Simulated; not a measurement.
# Cu2CaS2, r2SCAN: a self-consistent calculation at fixed positions

Program: an electronic-structure code (development build), plane waves with its own PAW datasets. The cell is strained, with displaced atoms. It was generated, and needn't be a real material.

## Input

Lengths are in Å, energies in eV and positions fractional. Keys for the starting density, mixing and convergence are left out.

```yaml
crystal:
  lattice:
    - [1.988529, 3.473445, -0.001557]
    - [-2.000787, 3.480523, -0.007954]
    - [0.010591, -0.00909, 6.603877]
  atoms:
    - { symbol: Cu, position: [0.338205, 0.354402, 0.38477] }
    - { symbol: Cu, position: [0.678355, 0.645499, 0.622279] }
    - { symbol: Ca, position: [0.028306, 0.022676, 0.996817] }
    - { symbol: S, position: [0.355786, 0.298342, 0.734817] }
    - { symbol: S, position: [0.692889, 0.670364, 0.241819] }
kpoints:
  mp_grid: { grid: [5, 5, 3], shift: [0.5, 0.0, 0.5] }
magnetization:
  spin_polarized: false
scf:
  occupations: { method: methfessel_paxton, width: 0.1517 }
  lower_state_search: "off"
hamiltonian:
  pseudopotentials: { kind: paw }
  xc: r2scan
basis:
  ecutwfc: 500
```

## Result

- Free energy: -16901.0927 eV per cell, -3380.2185 eV per atom (its zero depends on the PAW datasets)
- Energy extrapolated to zero smearing: -16901.0927 eV per cell
- Valence electrons: 60
- k-points at the start of the run: 38
- Spin: not polarised

Electrons near each atom are the smooth valence density's integral over a sphere (radii in Å: Cu 1.40, Ca 1.40, S 1.32). The spheres may overlap, only waves up to 11 Å⁻¹ are summed, and the values aren't ionic charges.

| Atom | Electrons |
|---|---|
| Cu 1 | 18.48 |
| Cu 2 | 18.48 |
| Ca 3 | 8.45 |
| S 4 | 5.50 |
| S 5 | 5.45 |

Long-wave Fourier components of the smooth valence density, as its integral over the cell times exp(-iG·r), in electrons:

| h k l | d, Å | Re | Im |
|---|---|---|---|
| 0 0 1 | 6.604 | -17.9 | 0.73 |
| 1 1 0 | 3.477 | -10.5 | -1.15 |
| 0 1 0 | 3.466 | -15.2 | -1.14 |
| 1 0 0 | 3.455 | -11.9 | 0.17 |
| 0 0 2 | 3.302 | 2.30 | -0.77 |
| 1 1 -1 | 3.080 | 0.07 | -2.20 |
| 0 1 -1 | 3.074 | 29.6 | -0.41 |
| 1 1 1 | 3.073 | 28.1 | -3.80 |
| 0 1 1 | 3.063 | 8.00 | 0.23 |
| 1 0 1 | 3.063 | 3.31 | -0.74 |
| 1 0 -1 | 3.060 | 28.9 | -0.86 |
| 1 1 -2 | 2.398 | 29.0 | -2.11 |
| 0 1 -2 | 2.396 | -16.0 | -1.86 |
| 1 1 2 | 2.391 | -18.1 | 1.30 |

This state isn't known to be the ground state.
